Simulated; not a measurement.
# RuCs, a composed functional: a self-consistent calculation at fixed positions

Program: an electronic-structure code (development build), plane waves with its own PAW datasets. The cell is a known structure type with other elements put in, at an estimated volume. It was generated, and needn't be a real material.

## Input

Lengths are in Å, energies in eV and positions fractional. Keys for the starting density, mixing and convergence are left out.

```yaml
crystal:
  lattice:
    - [4.4946733, 0.0, 0.0]
    - [0.0, 4.4946733, 0.0]
    - [0.0, 0.0, 4.4946733]
  atoms:
    - { symbol: Ru, position: [0.5, 0.5, 0.5] }
    - { symbol: Cs, position: [0.0, 0.0, 0.0] }
kpoints:
  mp_grid: { grid: [4, 4, 4], shift: [0.0, 0.0, 0.0] }
magnetization:
  spin_polarized: false
scf:
  occupations: { method: cold, width: 0.2989 }
  lower_state_search: "off"
hamiltonian:
  pseudopotentials: { kind: paw }
  xc: { exchange: slater, correlation: pbe }
basis:
  ecutwfc: 420
```

## Result

- Free energy: -11143.6710 eV per cell, -5571.8355 eV per atom (its zero depends on the PAW datasets)
- Energy extrapolated to zero smearing: -11143.6684 eV per cell
- Valence electrons: 25
- k-points at the start of the run: 10
- Spin: not polarised

Electrons near each atom are the smooth valence density's integral over a sphere (radii in Å: Ru 1.40, Cs 1.40). The spheres may overlap, only waves up to 11 Å⁻¹ are summed, and the values aren't ionic charges.

| Atom | Electrons |
|---|---|
| Ru 1 | 14.49 |
| Cs 2 | 6.63 |

Long-wave Fourier components of the smooth valence density, as its integral over the cell times exp(-iG·r), in electrons:

| h k l | d, Å | Re | Im |
|---|---|---|---|
| 0 0 1 | 4.495 | -7.31 | 0.00 |
| 0 1 0 | 4.495 | -7.31 | 0.00 |
| 1 0 0 | 4.495 | -7.31 | 0.00 |
| 0 1 1 | 3.178 | 13.4 | 0.00 |
| 0 1 -1 | 3.178 | 13.4 | 0.00 |
| 1 0 1 | 3.178 | 13.4 | 0.00 |
| 1 0 -1 | 3.178 | 13.4 | 0.00 |
| 1 1 0 | 3.178 | 13.4 | 0.00 |
| 1 -1 0 | 3.178 | 13.4 | 0.00 |
| 1 1 1 | 2.595 | -6.20 | 0.00 |
| 1 1 -1 | 2.595 | -6.20 | 0.00 |
| 1 -1 1 | 2.595 | -6.20 | 0.00 |
| 1 -1 -1 | 2.595 | -6.20 | 0.00 |
| 0 0 2 | 2.247 | 8.25 | 0.00 |

This state isn't known to be the ground state.
